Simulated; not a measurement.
# Br2Cs2F8, r2SCAN: a self-consistent calculation at fixed positions

Program: an electronic-structure code (development build), plane waves with its own PAW datasets. The cell is a known structure type with other elements put in, at an estimated volume. It was generated, and needn't be a real material.

## Input

Lengths are in Å, energies in eV and positions fractional. Keys for the starting density, mixing and convergence are left out.

```yaml
crystal:
  lattice:
    - [0.0, 6.308366, 0.0]
    - [6.308366, 0.0, 0.0]
    - [3.154183, 3.154183, -5.741383]
  atoms:
    - { symbol: Br, position: [0.5, 0.0, 0.0] }
    - { symbol: Br, position: [0.0, 0.5, 0.0] }
    - { symbol: Cs, position: [0.25, 0.25, 0.5] }
    - { symbol: Cs, position: [0.75, 0.75, 0.5] }
    - { symbol: F, position: [0.7667, 0.2667, 0.7668] }
    - { symbol: F, position: [0.2667, 0.4665, 0.7668] }
    - { symbol: F, position: [0.4665, 0.9665, 0.7668] }
    - { symbol: F, position: [0.9665, 0.7667, 0.7668] }
    - { symbol: F, position: [0.7333, 0.5335, 0.2332] }
    - { symbol: F, position: [0.2333, 0.7333, 0.2332] }
    - { symbol: F, position: [0.0335, 0.2333, 0.2332] }
    - { symbol: F, position: [0.5335, 0.0335, 0.2332] }
kpoints:
  mp_grid: { grid: [3, 3, 3], shift: [0.0, 0.0, 0.5] }
magnetization:
  spin_polarized: false
scf:
  occupations: { method: fermi_dirac }
  lower_state_search: "off"
hamiltonian:
  pseudopotentials: { kind: paw }
  xc: r2scan
basis:
  ecutwfc: 500
```

## Result

- Free energy: -23432.8114 eV per cell, -1952.7343 eV per atom (its zero depends on the PAW datasets)
- Energy extrapolated to zero smearing: -23432.8114 eV per cell
- Valence electrons: 88
- k-points at the start of the run: 6
- Spin: not polarised

Electrons near each atom are the smooth valence density's integral over a sphere (radii in Å: Br 1.40, Cs 1.40, F 0.96). The spheres may overlap, only waves up to 11 Å⁻¹ are summed, and the values aren't ionic charges.

| Atom | Electrons |
|---|---|
| Br 1 | 6.68 |
| Br 2 | 6.68 |
| Cs 3 | 6.73 |
| Cs 4 | 6.73 |
| F 5 | 6.71 |
| F 6 | 6.71 |
| F 7 | 6.71 |
| F 8 | 6.71 |
| F 9 | 6.71 |
| F 10 | 6.71 |
| F 11 | 6.71 |
| F 12 | 6.71 |

Long-wave Fourier components of the smooth valence density, as the integral over the cell of the density times exp(-iG·r), in electrons:

| h k l | d, Å | Re | Im |
|---|---|---|---|
| 0 0 1 | 5.741 | 2.97 | 0.00 |
| 1 1 1 | 4.461 | -15.3 | 0.00 |
| 1 -1 0 | 4.461 | -15.3 | 0.00 |
| 1 1 0 | 3.522 | -16.3 | 0.00 |
| 1 1 2 | 3.522 | -16.3 | 0.00 |
| 1 -1 1 | 3.522 | -16.3 | 0.00 |
| 1 -1 -1 | 3.522 | -16.3 | 0.00 |
| 0 2 1 | 3.154 | -1.85 | 0.00 |
| 2 0 1 | 3.154 | -1.85 | 0.00 |
| 0 0 2 | 2.871 | -31.4 | 0.00 |
| 0 2 0 | 2.764 | -2.27 | 0.00 |
| 2 0 0 | 2.764 | -2.27 | 0.00 |
| 0 2 2 | 2.764 | -2.27 | 0.00 |
| 2 0 2 | 2.764 | -2.27 | 0.00 |

This state isn't known to be the ground state.
